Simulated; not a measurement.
# U2O4, PBE +U: a self-consistent calculation at fixed positions

Program: an electronic-structure code (development build), plane waves with its own PAW datasets. The cell is a known structure type with other elements put in, at an estimated volume. It was generated, and needn't be a real material.

## Input

Lengths are in Å, energies in eV and positions fractional. Keys for the starting density, mixing and convergence are left out.

```yaml
crystal:
  lattice:
    - [2.75910087, 2.75910087, 0.0]
    - [-2.75910087, 2.75910087, 0.0]
    - [0.0, 0.0, 5.51820173]
  atoms:
    - { symbol: U, position: [0.0, 0.0, 0.0], spin: 2.0 }
    - { symbol: U, position: [0.5, 0.5, 0.5], spin: 2.0 }
    - { symbol: O, position: [0.5, 0.0, 0.25] }
    - { symbol: O, position: [0.0, 0.5, 0.75] }
    - { symbol: O, position: [0.5, 0.0, 0.75] }
    - { symbol: O, position: [0.0, 0.5, 0.25] }
kpoints:
  mp_grid: { grid: [5, 5, 3], shift: [0.0, 0.0, 0.0] }
magnetization:
  spin_polarized: true
scf:
  occupations: { method: fermi_dirac, width: 0.0175 }
hamiltonian:
  pseudopotentials: { kind: paw }
  xc: pbe
  hubbard:
    sites: [{ species: U, l: f, u_eff: 4.57 }]
    projectors: all-electron-ortho-atomic
basis:
  ecutwfc: 420
```

## Result

- Free energy: -30456.6920 eV per cell, -5076.1153 eV per atom (its zero depends on the PAW datasets)
- Energy extrapolated to zero smearing: -30456.6920 eV per cell
- Valence electrons: 52
- k-points at the start of the run: 38 (the crystal's symmetry wasn't imposed)
- Spin: collinear
- Total spin moment of the cell: about 4.0 μB

Electrons near each atom are the smooth valence density's integral over a sphere (radii in Å: U 1.40, O 0.95). The spheres may overlap, only waves up to 11 Å⁻¹ are summed, and the values aren't ionic charges. The spin moments are the program's own, from other spheres that don't overlap.

| Atom | Electrons | Spin moment, μB |
|---|---|---|
| U 1 | 10.82 | 1.75 |
| U 2 | 10.82 | 1.75 |
| O 3 | 5.74 | -0.01 |
| O 4 | 5.74 | -0.01 |
| O 5 | 5.74 | -0.01 |
| O 6 | 5.74 | -0.01 |

Long-wave Fourier components of the smooth valence density, as the integral over the cell of the density times exp(-iG·r), in electrons:

| h k l | d, Å | Re | Im |
|---|---|---|---|
| 0 1 1 | 3.186 | 12.1 | 0.00 |
| 0 1 -1 | 3.186 | 12.1 | 0.00 |
| 1 0 1 | 3.186 | 12.1 | 0.00 |
| 1 0 -1 | 3.186 | 12.1 | 0.00 |
| 1 1 0 | 2.759 | -7.81 | 0.00 |
| 1 -1 0 | 2.759 | -7.81 | 0.00 |
| 0 0 2 | 2.759 | -7.80 | 0.00 |
| 1 1 -1 | 2.468 | -0.04 | 0.00 |
| 1 -1 1 | 2.468 | 0.04 | 0.00 |
| 1 0 2 | 2.253 | 0.04 | 0.00 |
| 1 0 -2 | 2.253 | -0.04 | 0.00 |
| 0 2 0 | 1.951 | 15.5 | 0.00 |
| 2 0 0 | 1.951 | 15.5 | 0.00 |
| 1 1 2 | 1.951 | 15.5 | 0.00 |

This state isn't known to be the ground state. An open f shell has many self-consistent states, and a run often ends in a higher one.
